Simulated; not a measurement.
# Cr4V2C4, HSE06: a self-consistent calculation at fixed positions

Program: an electronic-structure code (development build), plane waves with its own PAW datasets. The cell matches entry 1530865 of the Crystallography Open Database, at 1.034 times its volume per atom.

## Input

Lengths are in Å, energies in eV and positions fractional. Keys for the starting density, mixing and convergence are left out.

```yaml
crystal:
  lattice:
    - [2.886321, 0.0, 0.0]
    - [1.443161, -4.69457, 0.0]
    - [0.0, 0.0, -7.078263]
  atoms:
    - { symbol: Cr, position: [0.142, 0.716, 0.931] }
    - { symbol: Cr, position: [0.858, 0.284, 0.431] }
    - { symbol: Cr, position: [0.858, 0.284, 0.069] }
    - { symbol: Cr, position: [0.142, 0.716, 0.569] }
    - { symbol: V, position: [0.406, 0.188, 0.75] }
    - { symbol: V, position: [0.594, 0.812, 0.25] }
    - { symbol: C, position: [0.755, 0.49, 0.75] }
    - { symbol: C, position: [0.245, 0.51, 0.25] }
    - { symbol: C, position: [0.5, 0.0, 0.0] }
    - { symbol: C, position: [0.5, 0.0, 0.5] }
kpoints:
  mp_grid: { grid: [4, 3, 2], shift: [0, 0, 0] }
magnetization:
  spin_polarized: false
scf:
  occupations: { method: fermi_dirac, width: 0.0278 }
hamiltonian:
  pseudopotentials: { kind: paw }
  xc: hse06
basis:
  ecutwfc: 420
```

## Result

The hybrid ran on the mesh above. Its free energy and density were then corrected to a 6×4×3 mesh, by adding the change that a PBE run showed between the two meshes.

- Free energy: -20329.5206 eV per cell, -2032.9521 eV per atom (its zero depends on the PAW datasets)
- Valence electrons: 98
- k-points at the start of the run: 14
- Spin: not polarised

Electrons near each atom are the smooth valence density's integral over a sphere (radii in Å: Cr 1.40, V 1.40, C 1.06). The spheres may overlap, only waves up to 11 Å⁻¹ are summed, and the values aren't ionic charges.

| Atom | Electrons |
|---|---|
| Cr 1 | 14.04 |
| Cr 2 | 14.04 |
| Cr 3 | 14.04 |
| Cr 4 | 14.04 |
| V 5 | 13.13 |
| V 6 | 13.13 |
| C 7 | 3.88 |
| C 8 | 3.88 |
| C 9 | 4.18 |
| C 10 | 4.18 |

Long-wave Fourier components of the smooth valence density, as its integral over the cell times exp(-iG·r), in electrons:

| h k l | d, Å | Re | Im |
|---|---|---|---|
| 0 1 0 | 4.695 | -1.75 | 0.00 |
| 0 1 1 | 3.912 | 0.64 | 0.00 |
| 0 1 -1 | 3.912 | -0.64 | 0.00 |
| 0 0 2 | 3.539 | 8.20 | 0.00 |
| 0 1 2 | 2.826 | -2.23 | 0.00 |
| 0 1 -2 | 2.826 | -2.23 | 0.00 |
| 1 1 0 | 2.759 | 5.05 | 0.00 |
| 1 0 0 | 2.759 | 5.05 | 0.00 |
| 1 0 1 | 2.571 | 15.2 | 0.00 |
| 1 0 -1 | 2.571 | -15.2 | 0.00 |
| 1 1 1 | 2.571 | -15.2 | 0.00 |
| 1 1 -1 | 2.571 | 15.2 | 0.00 |
| 0 2 0 | 2.347 | -31.1 | 0.00 |
| 0 2 1 | 2.228 | 13.5 | 0.00 |

This state isn't known to be the ground state.
